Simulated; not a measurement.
# Si2LuAg2, r2SCAN: a self-consistent calculation at fixed positions

Program: an electronic-structure code (development build), plane waves with its own PAW datasets. The cell is a known structure type with other elements put in, then strained and with its atoms displaced. It was generated, and needn't be a real material.

## Input

Lengths are in Å, energies in eV and positions fractional. Keys for the starting density, mixing and convergence are left out.

```yaml
crystal:
  lattice:
    - [0.010668, 4.344562, 0.019823]
    - [4.326861, 0.010668, 0.0573]
    - [2.097849, 2.153082, -5.14901]
  atoms:
    - { symbol: Si, position: [0.400187, 0.42607, 0.205323] }
    - { symbol: Si, position: [0.624341, 0.600907, 0.805343] }
    - { symbol: Lu, position: [0.951664, 0.955868, 0.035181] }
    - { symbol: Ag, position: [0.678354, 0.27911, 0.534157] }
    - { symbol: Ag, position: [0.250746, 0.72922, 0.524377] }
kpoints:
  mp_grid: { grid: [5, 5, 4], shift: [0.0, 0.5, 0.5] }
magnetization:
  spin_polarized: false
scf:
  occupations: { method: fermi_dirac, width: 0.0231 }
  lower_state_search: "off"
hamiltonian:
  pseudopotentials: { kind: paw }
  xc: r2scan
basis:
  ecutwfc: 500
```

## Result

- Free energy: -31230.2644 eV per cell, -6246.0529 eV per atom (its zero depends on the PAW datasets)
- Energy extrapolated to zero smearing: -31230.2634 eV per cell
- Valence electrons: 71
- k-points at the start of the run: 50
- Spin: not polarised

Electrons near each atom are the smooth valence density's integral over a sphere (radii in Å: Si 1.40, Lu 1.40, Ag 1.40). The spheres may overlap, only waves up to 11 Å⁻¹ are summed, and the values aren't ionic charges.

| Atom | Electrons |
|---|---|
| Si 1 | 3.60 |
| Si 2 | 3.68 |
| Lu 3 | 22.68 |
| Ag 4 | 18.24 |
| Ag 5 | 18.22 |

Long-wave Fourier components of the smooth valence density, as its integral over the cell times exp(-iG·r), in electrons:

| h k l | d, Å | Re | Im |
|---|---|---|---|
| 0 0 1 | 5.186 | -9.62 | 1.23 |
| 0 1 0 | 4.031 | 10.8 | 5.86 |
| 1 0 0 | 4.020 | 9.13 | 4.66 |
| 1 0 1 | 3.994 | 22.0 | 2.27 |
| 0 1 1 | 3.955 | 22.0 | 0.34 |
| 1 1 1 | 3.073 | -7.25 | 5.36 |
| 1 -1 0 | 3.058 | -3.50 | -5.41 |
| 0 1 -1 | 2.737 | 17.4 | 8.20 |
| 1 0 -1 | 2.717 | 19.9 | 10.4 |
| 1 0 2 | 2.693 | 12.3 | -1.69 |
| 1 1 0 | 2.674 | 36.3 | 13.1 |
| 0 1 2 | 2.666 | 11.5 | -0.75 |
| 1 -1 1 | 2.649 | 37.6 | -1.67 |
| 1 -1 -1 | 2.620 | 34.2 | 12.5 |

This state isn't known to be the ground state.
